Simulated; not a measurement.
# Tb2P2O8, r2SCAN +U: a self-consistent calculation at fixed positions

Program: an electronic-structure code (development build), plane waves with its own PAW datasets. The cell matches entry 9001655 of the Crystallography Open Database, at 0.987 times its volume per atom.

## Input

Lengths are in Å, energies in eV and positions fractional. Keys for the starting density, mixing and convergence are left out.

```yaml
crystal:
  lattice:
    - [-3.45042026, 3.45042026, 3.01715751]
    - [3.45042026, -3.45042026, 3.01715751]
    - [3.45042026, 3.45042026, -3.01715751]
  atoms:
    - { symbol: Tb, position: [0.875, 0.125, 0.75] }
    - { symbol: Tb, position: [0.125, 0.875, 0.25] }
    - { symbol: P, position: [0.625, 0.375, 0.25] }
    - { symbol: P, position: [0.375, 0.625, 0.75] }
    - { symbol: O, position: [0.2939, 0.2175, 0.0764] }
    - { symbol: O, position: [0.2175, 0.6411, 0.9236] }
    - { symbol: O, position: [0.6411, 0.2175, 0.4236] }
    - { symbol: O, position: [0.2175, 0.2939, 0.5764] }
    - { symbol: O, position: [0.7061, 0.7825, 0.9236] }
    - { symbol: O, position: [0.7825, 0.7061, 0.4236] }
    - { symbol: O, position: [0.3589, 0.7825, 0.5764] }
    - { symbol: O, position: [0.7825, 0.3589, 0.0764] }
kpoints:
  mp_grid: { grid: [4, 4, 4], shift: [0.0, 0.0, 0.0] }
magnetization:
  spin_polarized: false
scf:
  occupations: { method: gaussian, width: 0.262 }
hamiltonian:
  pseudopotentials: { kind: paw }
  xc: r2scan
  hubbard:
    projectors: all-electron-ortho-atomic
    sites: [{ species: Tb, l: f, u_eff: 4.43 }]
basis:
  ecutwfc: 500
```

## Result

- Free energy: -25986.3406 eV per cell, -2165.5284 eV per atom (its zero depends on the PAW datasets)
- Energy extrapolated to zero smearing: -25986.3406 eV per cell
- Valence electrons: 96
- k-points at the start of the run: 36 (the crystal's symmetry wasn't imposed)
- Spin: not polarised

Electrons near each atom are the smooth valence density's integral over a sphere (radii in Å: Tb 1.40, P 1.39, O 0.95). The spheres may overlap, only waves up to 11 Å⁻¹ are summed, and the values aren't ionic charges.

| Atom | Electrons |
|---|---|
| Tb 1 | 16.72 |
| Tb 2 | 16.72 |
| P 3 | 10.01 |
| P 4 | 10.01 |
| O 5 | 5.98 |
| O 6 | 5.98 |
| O 7 | 5.98 |
| O 8 | 5.98 |
| O 9 | 5.98 |
| O 10 | 5.98 |
| O 11 | 5.98 |
| O 12 | 5.98 |

Eigenvalues of the Hubbard occupation matrices (for one spin):

- Tb 1 4f: 0.01 0.01 0.02 1.00 1.00 1.00 1.00
- Tb 2 4f: 0.01 0.01 0.02 1.00 1.00 1.00 1.00

Long-wave Fourier components of the smooth valence density, as its integral over the cell times exp(-iG·r), in electrons:

| h k l | d, Å | Re | Im |
|---|---|---|---|
| 0 1 0 | 4.543 | 11.2 | 0.00 |
| 0 1 -1 | 4.543 | -11.2 | -0.01 |
| 1 0 0 | 4.543 | 11.2 | -0.01 |
| 1 0 -1 | 4.543 | 11.2 | 0.00 |
| 1 -1 1 | 3.450 | -37.5 | 0.04 |
| 1 -1 -1 | 3.450 | 37.5 | 0.00 |
| 0 1 1 | 2.748 | 3.76 | -0.01 |
| 0 1 -2 | 2.748 | -3.75 | -0.02 |
| 1 0 1 | 2.748 | -3.75 | 0.02 |
| 1 0 -2 | 2.748 | -3.76 | -0.01 |
| 2 -1 0 | 2.748 | -3.75 | 0.02 |
| 1 -2 0 | 2.748 | -3.76 | 0.01 |
| 1 -2 1 | 2.748 | -3.75 | 0.02 |
| 2 -1 -1 | 2.748 | 3.76 | -0.01 |

This state isn't known to be the ground state.
